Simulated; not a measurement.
# Ca9N3P3, a composed functional: a self-consistent calculation at fixed positions

Program: an electronic-structure code (development build), plane waves with its own PAW datasets. The cell is a slab in vacuum. It was generated, and needn't be a real material.

## Input

Lengths are in Å, energies in eV and positions fractional. Keys for the starting density, mixing and convergence are left out.

```yaml
crystal:
  lattice:
    - [4.737003, 0.0, 0.0]
    - [0.108083, 4.825712, 0.0]
    - [0.0, 0.0, 29.10134354]
  atoms:
    - { symbol: Ca, position: [0.997919, 0.530331, 0.30106747] }
    - { symbol: Ca, position: [0.980889, 0.487359, 0.45620493] }
    - { symbol: Ca, position: [0.983645, 0.445941, 0.62391949] }
    - { symbol: Ca, position: [0.46213, 0.971037, 0.29568702] }
    - { symbol: Ca, position: [0.487721, 0.957227, 0.46781561] }
    - { symbol: Ca, position: [0.468983, 0.972082, 0.62252223] }
    - { symbol: Ca, position: [0.502574, 0.498183, 0.3851521] }
    - { symbol: Ca, position: [0.446701, 0.489206, 0.54717286] }
    - { symbol: Ca, position: [0.486666, 0.523693, 0.70343511] }
    - { symbol: "N", position: [0.5163, 0.500442, 0.29208274] }
    - { symbol: "N", position: [0.514825, 0.510884, 0.46313081] }
    - { symbol: "N", position: [0.464707, 0.495609, 0.62532272] }
    - { symbol: P, position: [0.022429, 0.982074, 0.38288888] }
    - { symbol: P, position: [0.973936, 0.045509, 0.54037811] }
    - { symbol: P, position: [0.952326, 0.992872, 0.70791727] }
kpoints:
  mp_grid: { grid: [4, 4, 1], shift: [0.0, 0.5, 0.0] }
magnetization:
  spin_polarized: false
scf:
  occupations: { method: gaussian, width: 0.1584 }
  lower_state_search: "off"
hamiltonian:
  pseudopotentials: { kind: paw }
  xc: { exchange: r2scan, correlation: pbesol }
efield:
  axis: 3
  dipole_correction: true
basis:
  ecutwfc: 500
```

## Result

- Free energy: -19883.0001 eV per cell, -1325.5333 eV per atom (its zero depends on the PAW datasets)
- Energy extrapolated to zero smearing: -19882.9688 eV per cell
- Valence electrons: 120
- k-points at the start of the run: 8
- Spin: not polarised

Electrons near each atom are the smooth valence density's integral over a sphere (radii in Å: Ca 1.40, N 1.02, P 1.39). The spheres may overlap, only waves up to 11 Å⁻¹ are summed, and the values aren't ionic charges.

| Atom | Electrons |
|---|---|
| Ca 1 | 8.52 |
| Ca 2 | 8.58 |
| Ca 3 | 8.55 |
| Ca 4 | 8.49 |
| Ca 5 | 8.59 |
| Ca 6 | 8.52 |
| Ca 7 | 8.52 |
| Ca 8 | 8.56 |
| Ca 9 | 8.41 |
| N 10 | 4.73 |
| N 11 | 4.91 |
| N 12 | 4.92 |
| P 13 | 4.32 |
| P 14 | 4.36 |
| P 15 | 4.18 |

Long-wave Fourier components of the smooth valence density, as its integral over the cell times exp(-iG·r), in electrons:

| h k l | d, Å | Re | Im |
|---|---|---|---|
| 0 0 1 | 29.101 | -78.6 | -3.59 |
| 0 0 2 | 14.551 | 3.55 | -0.80 |
| 0 0 3 | 9.700 | 25.8 | 6.31 |
| 0 0 4 | 7.275 | -2.62 | -0.19 |
| 0 0 5 | 5.820 | -16.5 | -16.2 |
| 0 0 6 | 4.850 | 2.29 | 25.9 |
| 0 1 0 | 4.826 | -25.9 | 3.24 |
| 0 1 1 | 4.761 | 20.5 | 0.16 |
| 0 1 -1 | 4.761 | 13.9 | -1.58 |
| 1 0 0 | 4.736 | -25.1 | -3.91 |
| 1 0 1 | 4.674 | 16.6 | 2.50 |
| 1 0 -1 | 4.674 | 16.2 | 3.13 |
| 0 1 2 | 4.580 | -4.60 | -3.58 |
| 0 1 -2 | 4.580 | 3.19 | -2.33 |

This state isn't known to be the ground state.
